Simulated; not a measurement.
# LaFe2O4, r2SCAN: a self-consistent calculation at fixed positions

Program: an electronic-structure code (development build), plane waves with its own PAW datasets. The cell is a known structure type with other elements put in, then strained and with its atoms displaced. It was generated, and needn't be a real material.

## Input

Lengths are in Å, energies in eV and positions fractional. Keys for the starting density, mixing and convergence are left out.

```yaml
crystal:
  lattice:
    - [3.528637, 0.017431, 0.031282]
    - [-1.749222, 3.116674, 0.021064]
    - [-1.683673, 1.135524, 8.58005]
  atoms:
    - { symbol: La, position: [0.023173, 0.026466, 0.009867] }
    - { symbol: Fe, position: [0.216779, 0.840056, 0.631434] }
    - { symbol: Fe, position: [0.707922, 0.115468, 0.349621] }
    - { symbol: O, position: [0.249317, 0.709641, 0.891303] }
    - { symbol: O, position: [0.713819, 0.28389, 0.116327] }
    - { symbol: O, position: [0.075927, 0.870546, 0.364493] }
    - { symbol: O, position: [0.816286, 0.065159, 0.593659] }
kpoints:
  mp_grid: { grid: [6, 6, 2], shift: [0.0, 0.0, 0.5] }
magnetization:
  spin_polarized: true
scf:
  occupations: { method: fermi_dirac }
hamiltonian:
  pseudopotentials: { kind: paw }
  xc: r2scan
basis:
  ecutwfc: 500
```

## Result

- Free energy: -17514.1461 eV per cell, -2502.0209 eV per atom (its zero depends on the PAW datasets)
- Energy extrapolated to zero smearing: -17514.1012 eV per cell
- Valence electrons: 67
- k-points at the start of the run: 36
- Spin: collinear
- Total spin moment of the cell: about 9.0 μB

Electrons near each atom are the smooth valence density's integral over a sphere (radii in Å: La 1.40, Fe 1.40, O 0.95). The spheres may overlap, only waves up to 11 Å⁻¹ are summed, and the values aren't ionic charges. The spin moments are the program's own, from other spheres that don't overlap.

| Atom | Electrons | Spin moment, μB |
|---|---|---|
| La 1 | 8.66 | 0.01 |
| Fe 2 | 15.42 | 3.45 |
| Fe 3 | 15.65 | 3.59 |
| O 4 | 5.78 | 0.10 |
| O 5 | 5.84 | 0.15 |
| O 6 | 5.72 | 0.36 |
| O 7 | 5.74 | 0.30 |

Long-wave Fourier components of the smooth valence density, as its integral over the cell times exp(-iG·r), in electrons:

| h k l | d, Å | Re | Im |
|---|---|---|---|
| 0 0 1 | 8.581 | -9.35 | -3.07 |
| 0 0 2 | 4.290 | 4.32 | -1.13 |
| 0 1 0 | 3.093 | 24.2 | 2.85 |
| 1 0 0 | 3.073 | 8.61 | 1.15 |
| 0 1 1 | 3.053 | -27.7 | -6.13 |
| 1 -1 -1 | 3.037 | 4.82 | -0.10 |
| 1 0 -1 | 2.982 | -19.5 | -4.27 |
| 1 -1 0 | 2.979 | -20.6 | -2.29 |
| 0 0 3 | 2.860 | 22.6 | 4.95 |
| 1 0 1 | 2.811 | 17.2 | 0.82 |
| 0 1 -1 | 2.785 | 2.86 | -0.50 |
| 1 -1 -2 | 2.760 | 13.4 | 1.38 |
| 0 1 2 | 2.700 | 3.92 | 0.81 |
| 1 -1 1 | 2.635 | 9.53 | 0.80 |

This state isn't known to be the ground state.
